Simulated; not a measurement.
# O2Bi2F2Ca2, BLYP: a self-consistent calculation at fixed positions

Program: an electronic-structure code (development build), plane waves with its own PAW datasets. The cell is a known structure type with other elements put in, then strained and with its atoms displaced. It was generated, and needn't be a real material.

## Input

Lengths are in Å, energies in eV and positions fractional. Keys for the starting density, mixing and convergence are left out.

```yaml
crystal:
  lattice:
    - [2.665452, 2.674404, 0.004268]
    - [2.673305, -2.682257, 0.003339]
    - [-0.019288, -0.002354, -13.548331]
  atoms:
    - { symbol: O, position: [0.253986, 0.297467, 0.999907] }
    - { symbol: O, position: [0.75548, 0.742266, 0.989617] }
    - { symbol: Bi, position: [0.21387, 0.78785, 0.924178] }
    - { symbol: Bi, position: [0.749417, 0.219534, 0.104364] }
    - { symbol: F, position: [0.254434, 0.2738, 0.50233] }
    - { symbol: F, position: [0.760065, 0.74639, 0.504358] }
    - { symbol: Ca, position: [0.247412, 0.771371, 0.597708] }
    - { symbol: Ca, position: [0.725088, 0.277185, 0.389852] }
kpoints:
  mp_grid: { grid: [5, 5, 2], shift: [0.0, 0.0, 0.5] }
magnetization:
  spin_polarized: false
scf:
  occupations: { method: fermi_dirac }
  lower_state_search: "off"
hamiltonian:
  pseudopotentials: { kind: paw }
  xc: blyp
basis:
  ecutwfc: 420
```

## Result

- Free energy: -31258.0780 eV per cell, -3907.2598 eV per atom (its zero depends on the PAW datasets)
- Energy extrapolated to zero smearing: -31258.0059 eV per cell
- Valence electrons: 76
- k-points at the start of the run: 25
- Spin: not polarised

Electrons near each atom are the smooth valence density's integral over a sphere (radii in Å: O 0.95, Bi 1.40, F 0.96, Ca 1.40). The spheres may overlap, only waves up to 11 Å⁻¹ are summed, and the values aren't ionic charges.

| Atom | Electrons |
|---|---|
| O 1 | 5.73 |
| O 2 | 5.80 |
| Bi 3 | 13.10 |
| Bi 4 | 12.67 |
| F 5 | 6.74 |
| F 6 | 6.74 |
| Ca 7 | 8.48 |
| Ca 8 | 8.37 |

Long-wave Fourier components of the smooth valence density, as its integral over the cell times exp(-iG·r), in electrons:

| h k l | d, Å | Re | Im |
|---|---|---|---|
| 0 0 1 | 13.548 | 7.04 | -2.11 |
| 0 0 2 | 6.774 | 39.7 | -1.53 |
| 0 0 3 | 4.516 | 0.50 | 3.26 |
| 0 1 0 | 3.787 | 1.10 | 0.28 |
| 1 0 0 | 3.776 | 1.46 | 0.10 |
| 0 1 -1 | 3.649 | 20.7 | -0.46 |
| 0 1 1 | 3.646 | -15.0 | 1.71 |
| 1 0 -1 | 3.639 | -14.9 | -1.99 |
| 1 0 1 | 3.635 | 19.5 | 1.39 |
| 0 0 4 | 3.387 | 0.17 | 2.64 |
| 0 1 -2 | 3.308 | 3.15 | 5.43 |
| 0 1 2 | 3.303 | -5.07 | 2.12 |
| 1 0 -2 | 3.301 | -2.14 | -4.12 |
| 1 0 2 | 3.295 | 4.49 | -2.97 |

This state isn't known to be the ground state.
